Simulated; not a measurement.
# Pd5Sr, PBE: a self-consistent calculation at fixed positions

Program: an electronic-structure code (development build), plane waves with its own PAW datasets. The cell matches entry 1538074 of the Crystallography Open Database, at 0.987 times its volume per atom.

## Input

Lengths are in Å, energies in eV and positions fractional. Keys for the starting density, mixing and convergence are left out.

```yaml
crystal:
  lattice:
    - [5.36016435, 0.0, 0.0]
    - [-2.68008218, 4.64203377, 0.0]
    - [0.0, 0.0, 4.37336835]
  atoms:
    - { symbol: Pd, position: [0.3333, 0.6667, 0.0], spin: 1, spin_axis: [-0.9862, 0.13834, 0.09095] }
    - { symbol: Pd, position: [0.6666, 0.3333, 0.0], spin: 1, spin_axis: [-0.30556, 0.94968, -0.06891] }
    - { symbol: Pd, position: [0.5, 0.0, 0.5], spin: 1, spin_axis: [-0.55344, 0.09873, 0.82702] }
    - { symbol: Pd, position: [0.5, 0.5, 0.5], spin: 1, spin_axis: [-0.54891, -0.49207, 0.6757] }
    - { symbol: Pd, position: [0.0, 0.5, 0.5], spin: 1, spin_axis: [0.72995, 4.0e-05, -0.6835] }
    - { symbol: Sr, position: [0.0, 0.0, 0.0] }
kpoints:
  mp_grid: { grid: [4, 4, 4], shift: [0.0, 0.0, 0.0] }
magnetization:
  noncollinear: true
  spin_orbit: false
scf:
  occupations: { method: fermi_dirac }
hamiltonian:
  pseudopotentials: { kind: paw }
  xc: pbe
basis:
  ecutwfc: 420
```

## Result

- Free energy: -38410.6512 eV per cell, -6401.7752 eV per atom (its zero depends on the PAW datasets)
- Energy extrapolated to zero smearing: -38410.5807 eV per cell
- Valence electrons: 100
- k-points at the start of the run: 48
- Spin: spinor wavefunctions, with every site's spin moment under 0.01 μB

Electrons near each atom are the smooth valence density's integral over a sphere (radii in Å: Pd 1.40, Sr 1.40). The spheres may overlap, only waves up to 11 Å⁻¹ are summed, and the values aren't ionic charges.

| Atom | Electrons |
|---|---|
| Pd 1 | 17.36 |
| Pd 2 | 17.36 |
| Pd 3 | 17.39 |
| Pd 4 | 17.39 |
| Pd 5 | 17.39 |
| Sr 6 | 8.10 |

Long-wave Fourier components of the smooth valence density, as its integral over the cell times exp(-iG·r), in electrons:

| h k l | d, Å | Re | Im |
|---|---|---|---|
| 1 -1 0 | 4.642 | -22.9 | 0.00 |
| 1 0 0 | 4.642 | -22.9 | 0.00 |
| 0 1 0 | 4.642 | -22.9 | 0.00 |
| 0 0 1 | 4.373 | -7.85 | 0.00 |
| 1 -1 1 | 3.183 | 4.93 | 0.00 |
| 1 -1 -1 | 3.183 | 4.93 | 0.00 |
| 1 0 1 | 3.183 | 4.93 | 0.00 |
| 1 0 -1 | 3.183 | 4.93 | 0.00 |
| 0 1 1 | 3.183 | 4.93 | 0.00 |
| 0 1 -1 | 3.183 | 4.93 | 0.00 |
| 2 -1 0 | 2.680 | 14.4 | 0.01 |
| 1 -2 0 | 2.680 | 14.4 | 0.01 |
| 1 1 0 | 2.680 | 14.4 | 0.01 |
| 2 -2 0 | 2.321 | 21.2 | -0.01 |

This state isn't known to be the ground state.
